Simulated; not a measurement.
# CsSiTe6, PBE: a self-consistent calculation at fixed positions

Program: an electronic-structure code (development build), plane waves with its own PAW datasets. The cell is a known structure type with other elements put in, then strained and with its atoms displaced. It was generated, and needn't be a real material.

## Input

Lengths are in Å, energies in eV and positions fractional. Keys for the starting density, mixing and convergence are left out.

```yaml
crystal:
  lattice:
    - [4.979557, 2.876409, 3.45004]
    - [-4.972565, 2.862158, 3.451813]
    - [-0.008846, -5.731408, 3.444995]
  atoms:
    - { symbol: Cs, position: [0.498884, 0.501332, 0.500634] }
    - { symbol: Si, position: [0.004515, 0.996985, 0.994686] }
    - { symbol: Te, position: [0.20148, 0.290033, 0.919138] }
    - { symbol: Te, position: [0.916883, 0.202596, 0.277283] }
    - { symbol: Te, position: [0.292097, 0.915575, 0.196915] }
    - { symbol: Te, position: [0.801478, 0.716649, 0.076831] }
    - { symbol: Te, position: [0.078777, 0.806637, 0.71074] }
    - { symbol: Te, position: [0.711936, 0.092615, 0.799145] }
kpoints:
  mp_grid: { grid: [3, 3, 3], shift: [0.0, 0.0, 0.0] }
magnetization:
  spin_polarized: false
scf:
  occupations: { method: fermi_dirac }
  lower_state_search: "off"
hamiltonian:
  pseudopotentials: { kind: paw }
  xc: pbe
basis:
  ecutwfc: 420
```

## Result

- Free energy: -48183.1499 eV per cell, -6022.8937 eV per atom (its zero depends on the PAW datasets)
- Energy extrapolated to zero smearing: -48183.0660 eV per cell
- Valence electrons: 109
- k-points at the start of the run: 14
- Spin: not polarised

Electrons near each atom are the smooth valence density's integral over a sphere (radii in Å: Cs 1.40, Si 1.40, Te 1.40). The spheres may overlap, only waves up to 11 Å⁻¹ are summed, and the values aren't ionic charges.

| Atom | Electrons |
|---|---|
| Cs 1 | 6.69 |
| Si 2 | 4.63 |
| Te 3 | 14.11 |
| Te 4 | 14.10 |
| Te 5 | 14.11 |
| Te 6 | 14.12 |
| Te 7 | 14.15 |
| Te 8 | 14.08 |

Long-wave Fourier components of the smooth valence density, as its integral over the cell times exp(-iG·r), in electrons:

| h k l | d, Å | Re | Im |
|---|---|---|---|
| 1 0 0 | 6.626 | 22.5 | 0.20 |
| 0 1 0 | 6.619 | 22.7 | -0.62 |
| 0 0 1 | 6.609 | 24.0 | 0.33 |
| 1 -1 0 | 4.976 | 7.01 | -0.23 |
| 1 0 -1 | 4.974 | 8.31 | -0.13 |
| 0 1 -1 | 4.962 | 7.25 | -0.72 |
| 1 1 0 | 4.436 | 8.48 | 0.14 |
| 0 1 1 | 4.436 | 8.30 | -0.46 |
| 1 0 1 | 4.432 | 7.88 | 0.47 |
| 1 -1 -1 | 3.980 | 8.88 | -0.36 |
| 1 1 -1 | 3.973 | 10.8 | -0.97 |
| 1 -1 1 | 3.971 | 11.6 | 1.53 |
| 1 1 1 | 3.449 | -53.5 | 0.43 |
| 2 0 0 | 3.313 | -18.6 | 1.02 |

This state isn't known to be the ground state.
